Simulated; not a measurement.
# Cs2FeF6Na, PBE: a self-consistent calculation at fixed positions

Program: an electronic-structure code (development build), plane waves with its own PAW datasets. The cell is strained, with displaced atoms. It was generated, and needn't be a real material.

## Input

Lengths are in Å, energies in eV and positions fractional. Keys for the starting density, mixing and convergence are left out.

```yaml
crystal:
  lattice:
    - [-0.200691, 4.118732, 4.358292]
    - [4.184112, -0.047912, 4.205513]
    - [4.273615, 4.055456, -0.137415]
  atoms:
    - { symbol: Cs, position: [0.254435, 0.252971, 0.246708] }
    - { symbol: Cs, position: [0.742386, 0.763348, 0.743468] }
    - { symbol: Fe, position: [0.989712, 0.999845, 0.991796] }
    - { symbol: F, position: [0.7804, 0.228127, 0.236873] }
    - { symbol: F, position: [0.226495, 0.779503, 0.226624] }
    - { symbol: F, position: [0.22782, 0.758275, 0.784309] }
    - { symbol: F, position: [0.775961, 0.243514, 0.760418] }
    - { symbol: F, position: [0.212312, 0.245106, 0.76936] }
    - { symbol: F, position: [0.770709, 0.773282, 0.224631] }
    - { symbol: Na, position: [0.489952, 0.503972, 0.514056] }
kpoints:
  mp_grid: { grid: [4, 4, 4], shift: [0.0, 0.0, 0.5] }
magnetization:
  spin_polarized: true
  magnetic_field: 13.33
scf:
  occupations: { method: fermi_dirac }
hamiltonian:
  pseudopotentials: { kind: paw }
  xc: pbe
basis:
  ecutwfc: 420
```

## Result

- Free energy: -22167.4499 eV per cell, -2216.7450 eV per atom (its zero depends on the PAW datasets)
- Energy extrapolated to zero smearing: -22167.4493 eV per cell
- Valence electrons: 85
- k-points at the start of the run: 32
- Spin: collinear
- Total spin moment of the cell: about 5.0 μB

Electrons near each atom are the smooth valence density's integral over a sphere (radii in Å: Cs 1.40, Fe 1.40, F 0.96, Na 1.40). The spheres may overlap, only waves up to 11 Å⁻¹ are summed, and the values aren't ionic charges. The spin moments are the program's own, from other spheres that don't overlap.

| Atom | Electrons | Spin moment, μB |
|---|---|---|
| Cs 1 | 6.74 | 0.00 |
| Cs 2 | 6.74 | 0.00 |
| Fe 3 | 16.01 | 3.79 |
| F 4 | 6.70 | 0.10 |
| F 5 | 6.72 | 0.12 |
| F 6 | 6.72 | 0.12 |
| F 7 | 6.75 | 0.14 |
| F 8 | 6.71 | 0.10 |
| F 9 | 6.71 | 0.12 |
| Na 10 | 8.42 | 0.00 |

Long-wave Fourier components of the smooth valence density, as the integral over the cell of the density times exp(-iG·r), in electrons:

| h k l | d, Å | Re | Im |
|---|---|---|---|
| 1 0 0 | 5.073 | 11.9 | 0.40 |
| 0 0 1 | 4.971 | 10.8 | 1.30 |
| 0 1 0 | 4.848 | 9.92 | 0.05 |
| 1 1 1 | 4.773 | 10.4 | 1.76 |
| 1 1 0 | 4.343 | 23.2 | 0.82 |
| 0 1 1 | 4.321 | 23.1 | -0.56 |
| 1 0 1 | 4.110 | 23.2 | 0.25 |
| 1 0 -1 | 3.171 | 14.6 | -0.32 |
| 1 -1 0 | 3.018 | 13.5 | 2.94 |
| 2 1 1 | 2.989 | 13.5 | 1.04 |
| 0 1 -1 | 2.982 | 13.2 | 2.61 |
| 1 2 1 | 2.966 | 12.8 | -0.24 |
| 1 1 2 | 2.940 | 12.9 | 2.63 |
| 1 -1 -1 | 2.663 | 4.40 | -0.73 |

This state isn't known to be the ground state.
